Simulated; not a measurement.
# Cs2Co2Cl6, PBEsol +U: a self-consistent calculation at fixed positions

Program: an electronic-structure code (development build), plane waves with its own PAW datasets. The cell matches entry 1539115 of the Crystallography Open Database, at 0.995 times its volume per atom.

## Input

Lengths are in Å, energies in eV and positions fractional. Keys for the starting density, mixing and convergence are left out.

```yaml
crystal:
  lattice:
    - [7.190058, 0.0, 0.0]
    - [-3.595029, 6.226774, 0.0]
    - [0.0, 0.0, 6.021582]
  atoms:
    - { symbol: Cs, position: [0.3333, 0.6667, 0.75], spin: 0.0 }
    - { symbol: Cs, position: [0.6666, 0.3333, 0.25], spin: 0.0 }
    - { symbol: Co, position: [0.0, 0.0, 0.0], spin: 2.1 }
    - { symbol: Co, position: [0.0, 0.0, 0.5], spin: -2.1 }
    - { symbol: Cl, position: [0.1545, 0.8455, 0.25], spin: 0.0 }
    - { symbol: Cl, position: [0.309, 0.1545, 0.75], spin: 0.0 }
    - { symbol: Cl, position: [0.1545, 0.309, 0.25], spin: 0.0 }
    - { symbol: Cl, position: [0.8455, 0.1545, 0.75], spin: 0.0 }
    - { symbol: Cl, position: [0.691, 0.8455, 0.25], spin: 0.0 }
    - { symbol: Cl, position: [0.8455, 0.691, 0.75], spin: 0.0 }
  symmetry: { detect: false, time_reversal: true }
kpoints:
  mp_grid: { grid: [3, 3, 3], shift: [0.0, 0.0, 0.0] }
magnetization:
  spin_polarized: true
scf:
  occupations: { method: fermi_dirac }
hamiltonian:
  pseudopotentials: { kind: paw }
  xc: pbesol
  hubbard:
    projectors: all-electron-ortho-atomic
    sites: [{ species: Co, l: d, u_eff: 3.59 }]
    double_counting: amf
basis:
  ecutwfc: 420
```

## Result

- Free energy: -27737.5591 eV per cell, -2773.7559 eV per atom (its zero depends on the PAW datasets)
- Energy extrapolated to zero smearing: -27737.5591 eV per cell
- Valence electrons: 94
- k-points at the start of the run: 14
- Spin: collinear
- Total spin moment of the cell: about 0.0 μB

Electrons near each atom are the smooth valence density's integral over a sphere (radii in Å: Cs 1.40, Co 1.39, Cl 1.28). The spheres may overlap, only waves up to 11 Å⁻¹ are summed, and the values aren't ionic charges. The spin moments are the program's own, from other spheres that don't overlap.

| Atom | Electrons | Spin moment, μB |
|---|---|---|
| Cs 1 | 6.69 | 0.00 |
| Cs 2 | 6.69 | 0.00 |
| Co 3 | 16.22 | 0.81 |
| Co 4 | 16.22 | -0.81 |
| Cl 5 | 6.23 | -0.03 |
| Cl 6 | 6.23 | 0.03 |
| Cl 7 | 6.23 | 0.00 |
| Cl 8 | 6.23 | -0.03 |
| Cl 9 | 6.23 | 0.03 |
| Cl 10 | 6.23 | 0.00 |

Long-wave Fourier components of the smooth valence density, as its integral over the cell times exp(-iG·r), in electrons:

| h k l | d, Å | Re | Im |
|---|---|---|---|
| 0 1 0 | 6.227 | 33.6 | 0.00 |
| 1 0 0 | 6.227 | 33.6 | 0.00 |
| 1 -1 0 | 6.227 | 33.6 | 0.00 |
| 0 1 1 | 4.329 | -1.55 | 0.00 |
| 0 1 -1 | 4.329 | 1.55 | 0.00 |
| 1 0 1 | 4.329 | 1.55 | 0.00 |
| 1 0 -1 | 4.329 | -1.52 | 0.00 |
| 1 -1 1 | 4.329 | -1.55 | 0.00 |
| 1 -1 -1 | 4.329 | 1.52 | 0.00 |
| 1 1 0 | 3.595 | 26.6 | 0.00 |
| 1 -2 0 | 3.595 | 26.6 | 0.00 |
| 2 -1 0 | 3.595 | 26.7 | 0.01 |
| 0 2 0 | 3.113 | 11.3 | 0.00 |
| 2 0 0 | 3.113 | 11.3 | 0.00 |

This state isn't known to be the ground state.
